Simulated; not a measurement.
# La2S4Rb2, r2SCAN: a self-consistent calculation at fixed positions

Program: an electronic-structure code (development build), plane waves with its own PAW datasets. The cell is disordered. It was generated, and needn't be a real material.

## Input

Lengths are in Å, energies in eV and positions fractional. Keys for the starting density, mixing and convergence are left out.

```yaml
crystal:
  lattice:
    - [5.771999, -1.317647, -0.593201]
    - [-0.194749, 5.68366, 0.936864]
    - [-0.397623, -0.71096, 7.778118]
  atoms:
    - { symbol: La, position: [0.912507, 0.909655, 0.495361] }
    - { symbol: La, position: [0.211133, 0.136503, 0.100392] }
    - { symbol: S, position: [0.331612, 0.276542, 0.663218] }
    - { symbol: S, position: [0.865962, 0.338101, 0.681222] }
    - { symbol: S, position: [0.406221, 0.602658, 0.432568] }
    - { symbol: S, position: [0.476605, 0.089934, 0.452059] }
    - { symbol: Rb, position: [0.816363, 0.522534, 0.11991] }
    - { symbol: Rb, position: [0.403694, 0.780405, 0.799868] }
kpoints:
  mp_grid: { grid: [3, 3, 3], shift: [0.0, 0.0, 0.5] }
magnetization:
  spin_polarized: false
scf:
  occupations: { method: fermi_dirac }
  lower_state_search: "off"
hamiltonian:
  pseudopotentials: { kind: paw }
  xc: r2scan
basis:
  ecutwfc: 500
```

## Result

- Free energy: -22711.5054 eV per cell, -2838.9382 eV per atom (its zero depends on the PAW datasets)
- Energy extrapolated to zero smearing: -22711.3962 eV per cell
- Valence electrons: 64
- k-points at the start of the run: 14
- Spin: not polarised

Electrons near each atom are the smooth valence density's integral over a sphere (radii in Å: La 1.40, S 1.32, Rb 1.40). The spheres may overlap, only waves up to 11 Å⁻¹ are summed, and the values aren't ionic charges.

| Atom | Electrons |
|---|---|
| La 1 | 8.11 |
| La 2 | 8.15 |
| S 3 | 5.23 |
| S 4 | 5.13 |
| S 5 | 5.15 |
| S 6 | 5.25 |
| Rb 7 | 7.48 |
| Rb 8 | 7.52 |

Long-wave Fourier components of the smooth valence density, as its integral over the cell times exp(-iG·r), in electrons:

| h k l | d, Å | Re | Im |
|---|---|---|---|
| 0 0 1 | 7.749 | -8.91 | 2.13 |
| 1 0 0 | 5.697 | -2.28 | -5.06 |
| 0 1 0 | 5.549 | 3.08 | -2.59 |
| 1 0 -1 | 4.860 | 0.45 | 1.68 |
| 1 -1 0 | 4.623 | 4.53 | -4.02 |
| 0 1 1 | 4.602 | -5.70 | -1.76 |
| 0 1 -1 | 4.426 | -4.54 | -1.61 |
| 1 0 1 | 4.361 | 5.41 | -6.02 |
| 1 -1 -1 | 4.211 | 5.22 | 0.95 |
| 0 0 2 | 3.875 | 4.20 | -8.41 |
| 1 -1 1 | 3.767 | -9.70 | -10.9 |
| 1 1 0 | 3.540 | -2.52 | -8.40 |
| 1 0 -2 | 3.387 | 0.29 | 11.1 |
| 1 1 -1 | 3.275 | -5.36 | -14.9 |

This state isn't known to be the ground state.
